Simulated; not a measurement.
# Ti4Se4, r2SCAN: a self-consistent calculation at fixed positions

Program: an electronic-structure code (development build), plane waves with its own PAW datasets. The cell is strained, with displaced atoms. It was generated, and needn't be a real material.

## Input

Lengths are in Å, energies in eV and positions fractional. Keys for the starting density, mixing and convergence are left out.

```yaml
crystal:
  lattice:
    - [5.368727, 3.085955, -0.001326]
    - [-1.799539, 3.103212, -0.001432]
    - [9.3e-05, -0.002837, 6.263635]
  atoms:
    - { symbol: Ti, position: [0.997829, 0.000791, 0.001575] }
    - { symbol: Ti, position: [0.496099, 0.49579, 0.997766] }
    - { symbol: Ti, position: [0.995245, 0.006991, 0.498162] }
    - { symbol: Ti, position: [0.499735, 0.493796, 0.494364] }
    - { symbol: Se, position: [0.162117, 0.494717, 0.255694] }
    - { symbol: Se, position: [0.664122, 0.003888, 0.253153] }
    - { symbol: Se, position: [0.337009, 0.014207, 0.74541] }
    - { symbol: Se, position: [0.828487, 0.49704, 0.751202] }
kpoints:
  mp_grid: { grid: [3, 5, 3], shift: [0.0, 0.5, 0.5] }
magnetization:
  spin_polarized: false
scf:
  occupations: { method: fermi_dirac }
  lower_state_search: "off"
hamiltonian:
  pseudopotentials: { kind: paw }
  xc: r2scan
basis:
  ecutwfc: 500
```

## Result

- Free energy: -31939.4975 eV per cell, -3992.4372 eV per atom (its zero depends on the PAW datasets)
- Energy extrapolated to zero smearing: -31939.3533 eV per cell
- Valence electrons: 112
- k-points at the start of the run: 23
- Spin: not polarised

Electrons near each atom are the smooth valence density's integral over a sphere (radii in Å: Ti 1.40, Se 1.40). The spheres may overlap, only waves up to 11 Å⁻¹ are summed, and the values aren't ionic charges.

| Atom | Electrons |
|---|---|
| Ti 1 | 10.98 |
| Ti 2 | 11.00 |
| Ti 3 | 11.03 |
| Ti 4 | 11.06 |
| Se 5 | 15.40 |
| Se 6 | 15.40 |
| Se 7 | 15.38 |
| Se 8 | 15.38 |

Long-wave Fourier components of the smooth valence density, as its integral over the cell times exp(-iG·r), in electrons:

| h k l | d, Å | Re | Im |
|---|---|---|---|
| 0 0 1 | 6.264 | -1.11 | -0.44 |
| 1 0 0 | 6.192 | -0.52 | 0.66 |
| 1 0 -1 | 4.405 | 0.39 | 0.97 |
| 1 0 1 | 4.403 | -0.12 | -0.53 |
| 0 1 0 | 3.587 | -0.05 | -2.98 |
| 0 0 2 | 3.132 | -14.8 | 1.57 |
| 0 1 -1 | 3.114 | -0.78 | 0.50 |
| 0 1 1 | 3.112 | 0.32 | 0.38 |
| 1 -1 0 | 3.109 | 8.15 | -0.23 |
| 1 1 0 | 3.099 | 6.62 | 0.76 |
| 2 0 0 | 3.096 | 8.42 | 0.46 |
| 1 0 -2 | 2.795 | 0.75 | -0.15 |
| 1 0 2 | 2.794 | 0.01 | -0.34 |
| 1 -1 1 | 2.785 | 36.5 | 0.29 |

This state isn't known to be the ground state.
